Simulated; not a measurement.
# Li8Cl8Br, r2SCAN: a self-consistent calculation at fixed positions

Program: an electronic-structure code (development build), plane waves with its own PAW datasets. The cell is a crystal's, with a point defect. It was generated, and needn't be a real material.

## Input

Lengths are in Å, energies in eV and positions fractional. Keys for the starting density, mixing and convergence are left out.

```yaml
crystal:
  lattice:
    - [0.040829, 5.207351, 5.258232]
    - [5.265974, -0.002534, 5.301595]
    - [5.186504, 5.171244, 0.076936]
  atoms:
    - { symbol: Li, position: [0.996394, 0.081517, 0.964871] }
    - { symbol: Li, position: [0.027487, 0.495379, 0.96361] }
    - { symbol: Li, position: [0.521061, 0.015966, 0.992605] }
    - { symbol: Li, position: [0.519658, 0.016572, 0.507677] }
    - { symbol: Li, position: [0.508091, 0.494464, 0.994075] }
    - { symbol: Li, position: [0.489166, 0.489502, 0.494446] }
    - { symbol: Li, position: [0.020538, 0.024158, 0.485428] }
    - { symbol: Li, position: [0.986363, 0.484151, 0.513558] }
    - { symbol: Cl, position: [0.240329, 0.222889, 0.26704] }
    - { symbol: Cl, position: [0.236794, 0.738189, 0.271904] }
    - { symbol: Cl, position: [0.771032, 0.257184, 0.215314] }
    - { symbol: Cl, position: [0.751607, 0.243486, 0.74899] }
    - { symbol: Cl, position: [0.750683, 0.723777, 0.236199] }
    - { symbol: Cl, position: [0.758753, 0.741971, 0.750586] }
    - { symbol: Cl, position: [0.236452, 0.266196, 0.722881] }
    - { symbol: Cl, position: [0.211505, 0.764744, 0.742447] }
    - { symbol: Br, position: [0.663873, 0.128779, 0.03919] }
kpoints:
  mp_grid: { grid: [3, 3, 3], shift: [0.5, 0.5, 0.0] }
magnetization:
  spin_polarized: false
scf:
  occupations: { method: fermi_dirac }
  lower_state_search: "off"
hamiltonian:
  pseudopotentials: { kind: paw }
  xc: r2scan
total_charge: -1
basis:
  ecutwfc: 500
```

## Result

- Free energy: -13110.7000 eV per cell, -771.2176 eV per atom (its zero depends on the PAW datasets)
- Energy extrapolated to zero smearing: -13110.6581 eV per cell
- Valence electrons: 88
- k-points at the start of the run: 14
- Spin: not polarised

Electrons near each atom are the smooth valence density's integral over a sphere (radii in Å: Li 1.40, Cl 1.28, Br 1.40). The spheres may overlap, only waves up to 11 Å⁻¹ are summed, and the values aren't ionic charges.

| Atom | Electrons |
|---|---|
| Li 1 | 3.46 |
| Li 2 | 2.76 |
| Li 3 | 3.62 |
| Li 4 | 2.65 |
| Li 5 | 2.82 |
| Li 6 | 2.65 |
| Li 7 | 2.96 |
| Li 8 | 2.72 |
| Cl 9 | 6.37 |
| Cl 10 | 6.28 |
| Cl 11 | 6.40 |
| Cl 12 | 7.13 |
| Cl 13 | 6.36 |
| Cl 14 | 6.29 |
| Cl 15 | 6.34 |
| Cl 16 | 6.29 |
| Br 17 | 7.83 |

Long-wave Fourier components of the smooth valence density, as its integral over the cell times exp(-iG·r), in electrons:

| h k l | d, Å | Re | Im |
|---|---|---|---|
| 0 1 0 | 6.067 | 2.77 | -6.70 |
| 1 1 1 | 6.062 | 0.28 | 4.13 |
| 1 0 0 | 6.000 | 1.14 | 5.27 |
| 0 0 1 | 5.945 | 4.29 | -0.32 |
| 1 1 0 | 5.240 | 1.11 | 3.31 |
| 0 1 1 | 5.205 | 2.37 | -5.01 |
| 1 0 1 | 5.190 | -1.93 | 10.8 |
| 1 2 1 | 3.736 | 3.65 | 0.02 |
| 2 1 1 | 3.700 | -4.25 | 0.58 |
| 1 -1 0 | 3.689 | -4.14 | 0.54 |
| 0 1 -1 | 3.676 | 2.93 | -2.75 |
| 1 1 2 | 3.661 | 2.91 | 4.23 |
| 1 0 -1 | 3.651 | -2.85 | 4.90 |
| 2 2 1 | 3.179 | -1.41 | 1.19 |

This state isn't known to be the ground state.
